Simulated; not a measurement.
# Cu5Dy, PBE: a self-consistent calculation at fixed positions

Program: an electronic-structure code (development build), plane waves with its own PAW datasets. The cell matches entry 1524135 of the Crystallography Open Database, at 1.038 times its volume per atom.

## Input

Lengths are in Å, energies in eV and positions fractional. Keys for the starting density, mixing and convergence are left out.

```yaml
crystal:
  lattice:
    - [0.0, 3.55720639, 3.55720639]
    - [3.55720639, 0.0, 3.55720639]
    - [3.55720639, 3.55720639, 0.0]
  atoms:
    - { symbol: Cu, position: [0.625, 0.625, 0.625] }
    - { symbol: Cu, position: [0.125, 0.625, 0.625] }
    - { symbol: Cu, position: [0.625, 0.625, 0.125] }
    - { symbol: Cu, position: [0.625, 0.125, 0.625] }
    - { symbol: Dy, position: [0.0, 0.0, 0.0] }
    - { symbol: Cu, position: [0.25, 0.25, 0.25] }
kpoints:
  mp_grid: { grid: [5, 5, 5], shift: [0.0, 0.0, 0.0] }
magnetization:
  spin_polarized: true
scf:
  occupations: { method: methfessel_paxton, width: 0.0205 }
hamiltonian:
  pseudopotentials: { kind: paw }
  xc: pbe
basis:
  ecutwfc: 420
```

## Result

- Free energy: -43731.9846 eV per cell, -7288.6641 eV per atom (its zero depends on the PAW datasets)
- Energy extrapolated to zero smearing: -43731.9846 eV per cell
- Valence electrons: 115
- k-points at the start of the run: 63 (the crystal's symmetry wasn't imposed)
- Spin: collinear
- Total spin moment of the cell: about 4.7 μB

Electrons near each atom are the smooth valence density's integral over a sphere (radii in Å: Cu 1.40, Dy 1.40). The spheres may overlap, only waves up to 11 Å⁻¹ are summed, and the values aren't ionic charges. The spin moments are the program's own, from other spheres that don't overlap.

| Atom | Electrons | Spin moment, μB |
|---|---|---|
| Cu 1 | 18.74 | 0.00 |
| Cu 2 | 18.74 | 0.00 |
| Cu 3 | 18.74 | 0.00 |
| Cu 4 | 18.74 | 0.00 |
| Dy 5 | 17.89 | 4.69 |
| Cu 6 | 18.32 | -0.02 |

Long-wave Fourier components of the smooth valence density, as its integral over the cell times exp(-iG·r), in electrons:

| h k l | d, Å | Re | Im |
|---|---|---|---|
| 0 0 1 | 4.107 | -7.94 | 6.76 |
| 0 1 0 | 4.107 | -7.94 | 6.76 |
| 1 0 0 | 4.107 | -7.94 | 6.76 |
| 1 1 1 | 4.107 | -7.94 | -6.76 |
| 0 1 1 | 3.557 | -1.59 | 0.00 |
| 1 0 1 | 3.557 | -1.59 | 0.00 |
| 1 1 0 | 3.557 | -1.59 | 0.00 |
| 1 2 1 | 2.515 | 24.2 | 0.00 |
| 2 1 1 | 2.515 | 24.2 | 0.00 |
| 0 1 -1 | 2.515 | 24.2 | 0.00 |
| 1 0 -1 | 2.515 | 24.2 | 0.00 |
| 1 1 2 | 2.515 | 24.2 | 0.00 |
| 1 -1 0 | 2.515 | 24.2 | 0.00 |
| 0 1 2 | 2.145 | 26.2 | 28.9 |

This state isn't known to be the ground state. An open f shell has many self-consistent states, and a run often ends in a higher one.
